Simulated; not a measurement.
# Pb2Sb2O4Cl2, r2SCAN: a self-consistent calculation at fixed positions

Program: an electronic-structure code (development build), plane waves with its own PAW datasets. The cell is a slab in vacuum. It was generated, and needn't be a real material.

## Input

Lengths are in Å, energies in eV and positions fractional. Keys for the starting density, mixing and convergence are left out.

```yaml
crystal:
  lattice:
    - [7.699865, 0.0, 0.0]
    - [-1.848931, -6.461272, 0.0]
    - [0.0, 0.0, 19.69840718]
  atoms:
    - { symbol: Pb, position: [0.689019, 0.267446, 0.43150697] }
    - { symbol: Pb, position: [0.809106, 0.91756, 0.56849303] }
    - { symbol: Sb, position: [0.340257, 0.97614, 0.55631957] }
    - { symbol: Sb, position: [0.173396, 0.193917, 0.44020343] }
    - { symbol: O, position: [0.898715, 0.032001, 0.44775564] }
    - { symbol: O, position: [0.350938, 0.048937, 0.46247601] }
    - { symbol: O, position: [0.618323, 0.123776, 0.55177654] }
    - { symbol: O, position: [0.164714, 0.120417, 0.54193504] }
    - { symbol: Cl, position: [0.51792, 0.588394, 0.49915209] }
    - { symbol: Cl, position: [0.992711, 0.592134, 0.50234777] }
kpoints:
  mp_grid: { grid: [3, 3, 1], shift: [0.0, 0.5, 0.0] }
magnetization:
  spin_polarized: false
scf:
  occupations: { method: fermi_dirac, width: 0.0144 }
  lower_state_search: "off"
hamiltonian:
  pseudopotentials: { kind: paw }
  xc: r2scan
efield:
  axis: 3
  dipole_correction: true
basis:
  ecutwfc: 500
```

## Result

- Free energy: -41281.1610 eV per cell, -4128.1161 eV per atom (its zero depends on the PAW datasets)
- Energy extrapolated to zero smearing: -41281.1610 eV per cell
- Valence electrons: 96
- k-points at the start of the run: 5
- Spin: not polarised

Electrons near each atom are the smooth valence density's integral over a sphere (radii in Å: Pb 1.40, Sb 1.40, O 0.95, Cl 1.28). The spheres may overlap, only waves up to 11 Å⁻¹ are summed, and the values aren't ionic charges.

| Atom | Electrons |
|---|---|
| Pb 1 | 11.69 |
| Pb 2 | 11.75 |
| Sb 3 | 13.49 |
| Sb 4 | 13.21 |
| O 5 | 5.56 |
| O 6 | 5.85 |
| O 7 | 5.61 |
| O 8 | 5.79 |
| Cl 9 | 6.16 |
| Cl 10 | 6.16 |

Long-wave Fourier components of the smooth valence density, as its integral over the cell times exp(-iG·r), in electrons:

| h k l | d, Å | Re | Im |
|---|---|---|---|
| 0 0 1 | 19.698 | -89.3 | -0.06 |
| 0 0 2 | 9.849 | 71.0 | 0.03 |
| 1 0 0 | 7.403 | -1.11 | -1.58 |
| 1 0 1 | 6.930 | 0.74 | 0.06 |
| 1 0 -1 | 6.930 | 1.48 | 4.40 |
| 0 0 3 | 6.566 | -45.6 | 0.14 |
| 0 1 0 | 6.461 | 34.8 | -20.1 |
| 0 1 1 | 6.139 | -42.4 | 24.8 |
| 0 1 -1 | 6.139 | -21.3 | 11.6 |
| 1 0 2 | 5.918 | -0.48 | 0.24 |
| 1 0 -2 | 5.918 | -1.71 | -7.94 |
| 1 -1 0 | 5.707 | 5.22 | -9.65 |
| 1 -1 1 | 5.482 | -5.50 | 8.31 |
| 1 -1 -1 | 5.482 | -4.27 | 10.2 |

This state isn't known to be the ground state.
